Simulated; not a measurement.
# Te4Th2I4, r2SCAN: a self-consistent calculation at fixed positions

Program: an electronic-structure code (development build), plane waves with its own PAW datasets. The cell matches entry 1526370 of the Crystallography Open Database, at 1.016 times its volume per atom.

## Input

Lengths are in Å, energies in eV and positions fractional. Keys for the starting density, mixing and convergence are left out.

```yaml
crystal:
  lattice:
    - [7.681451, 0.0, 0.0]
    - [3.840726, -7.205004, 0.0]
    - [2.817541, 0.0, -7.237823]
  atoms:
    - { symbol: Te, position: [0.1343, 0.0, 0.6549] }
    - { symbol: Te, position: [0.8657, 0.0, 0.3451] }
    - { symbol: Th, position: [0.1415, 0.717, 0.0] }
    - { symbol: Th, position: [0.8585, 0.283, 0.0] }
    - { symbol: Te, position: [0.6537, 0.0, 0.125] }
    - { symbol: Te, position: [0.3463, 0.0, 0.875] }
    - { symbol: I, position: [0.4366, 0.5846, 0.2549] }
    - { symbol: I, position: [0.9788, 0.5846, 0.7451] }
    - { symbol: I, position: [0.5634, 0.4154, 0.7451] }
    - { symbol: I, position: [0.0212, 0.4154, 0.2549] }
kpoints:
  mp_grid: { grid: [3, 3, 3], shift: [0.0, 0.5, 0.0] }
magnetization:
  spin_polarized: false
scf:
  occupations: { method: cold, width: 0.0122 }
  lower_state_search: "off"
hamiltonian:
  pseudopotentials: { kind: paw }
  xc: r2scan
basis:
  ecutwfc: 500
```

## Result

- Free energy: -84592.4079 eV per cell, -8459.2408 eV per atom (its zero depends on the PAW datasets)
- Energy extrapolated to zero smearing: -84592.4079 eV per cell
- Valence electrons: 156
- k-points at the start of the run: 10
- Spin: not polarised

Electrons near each atom are the smooth valence density's integral over a sphere (radii in Å: Te 1.40, Th 1.40, I 1.40). The spheres may overlap, only waves up to 11 Å⁻¹ are summed, and the values aren't ionic charges.

| Atom | Electrons |
|---|---|
| Te 1 | 14.12 |
| Te 2 | 14.12 |
| Th 3 | 8.43 |
| Th 4 | 8.43 |
| Te 5 | 14.12 |
| Te 6 | 14.12 |
| I 7 | 15.14 |
| I 8 | 15.14 |
| I 9 | 15.14 |
| I 10 | 15.14 |

Long-wave Fourier components of the smooth valence density, as its integral over the cell times exp(-iG·r), in electrons:

| h k l | d, Å | Re | Im |
|---|---|---|---|
| 0 0 1 | 7.238 | 21.2 | 0.00 |
| 0 1 0 | 7.205 | 0.65 | 0.00 |
| 1 0 0 | 6.411 | 16.0 | 0.00 |
| 1 1 0 | 6.411 | 16.0 | 0.00 |
| 1 0 1 | 5.830 | 7.01 | 0.00 |
| 1 1 1 | 5.830 | 7.01 | 0.00 |
| 0 1 1 | 5.106 | 2.21 | 0.00 |
| 0 1 -1 | 5.106 | 2.21 | 0.00 |
| 1 0 -1 | 4.173 | -25.4 | 0.00 |
| 1 1 -1 | 4.173 | -25.4 | 0.00 |
| 1 -1 0 | 3.989 | -12.7 | 0.00 |
| 1 2 0 | 3.989 | -12.7 | 0.00 |
| 1 2 1 | 3.836 | 34.2 | 0.00 |
| 1 -1 1 | 3.836 | 34.2 | 0.00 |

This state isn't known to be the ground state.
